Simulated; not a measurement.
# K2Te2Mn2, a composed functional: a self-consistent calculation at fixed positions

Program: an electronic-structure code (development build), plane waves with its own PAW datasets. The cell is a known structure type with other elements put in, then strained and with its atoms displaced. It was generated, and needn't be a real material.

## Input

Lengths are in Å, energies in eV and positions fractional. Keys for the starting density, mixing and convergence are left out.

```yaml
crystal:
  lattice:
    - [4.631732, 0.011123, 0.015479]
    - [0.011123, 4.585201, -0.019455]
    - [0.027156, -0.034131, 8.031613]
  atoms:
    - { symbol: K, position: [0.004189, 0.497441, 0.655494] }
    - { symbol: K, position: [0.49249, 0.012202, 0.351815] }
    - { symbol: Te, position: [0.996894, 0.489247, 0.205894] }
    - { symbol: Te, position: [0.526833, 0.006546, 0.794162] }
    - { symbol: Mn, position: [0.008607, 0.983993, 0.000407] }
    - { symbol: Mn, position: [0.543959, 0.501955, 0.997287] }
kpoints:
  mp_grid: { grid: [4, 4, 3], shift: [0.0, 0.5, 0.5] }
magnetization:
  spin_polarized: false
scf:
  occupations: { method: fermi_dirac }
  lower_state_search: "off"
hamiltonian:
  pseudopotentials: { kind: paw }
  xc: { exchange: r2scan, correlation: pbe }
basis:
  ecutwfc: 500
```

## Result

- Free energy: -24878.8695 eV per cell, -4146.4782 eV per atom (its zero depends on the PAW datasets)
- Energy extrapolated to zero smearing: -24878.7304 eV per cell
- Valence electrons: 80
- k-points at the start of the run: 24
- Spin: not polarised

Electrons near each atom are the smooth valence density's integral over a sphere (radii in Å: K 1.40, Te 1.40, Mn 1.40). The spheres may overlap, only waves up to 11 Å⁻¹ are summed, and the values aren't ionic charges.

| Atom | Electrons |
|---|---|
| K 1 | 7.87 |
| K 2 | 7.86 |
| Te 3 | 14.16 |
| Te 4 | 14.16 |
| Mn 5 | 14.07 |
| Mn 6 | 14.09 |

Long-wave Fourier components of the smooth valence density, as its integral over the cell times exp(-iG·r), in electrons:

| h k l | d, Å | Re | Im |
|---|---|---|---|
| 0 0 1 | 8.031 | 27.2 | 0.42 |
| 1 0 0 | 4.632 | 0.65 | 4.67 |
| 0 1 0 | 4.585 | -0.07 | -0.55 |
| 1 0 1 | 4.024 | -1.11 | -8.78 |
| 0 0 2 | 4.016 | -0.02 | 0.55 |
| 1 0 -1 | 4.001 | 2.54 | 15.8 |
| 0 1 -1 | 3.997 | 0.32 | -10.5 |
| 0 1 1 | 3.967 | -0.87 | 13.2 |
| 1 1 0 | 3.266 | -9.48 | -1.16 |
| 1 -1 0 | 3.251 | -9.58 | -3.20 |
| 1 0 2 | 3.044 | -0.88 | -18.8 |
| 0 1 -2 | 3.034 | 0.21 | -16.8 |
| 1 1 -1 | 3.027 | 23.9 | -2.48 |
| 1 -1 1 | 3.025 | 19.9 | -3.59 |

This state isn't known to be the ground state.
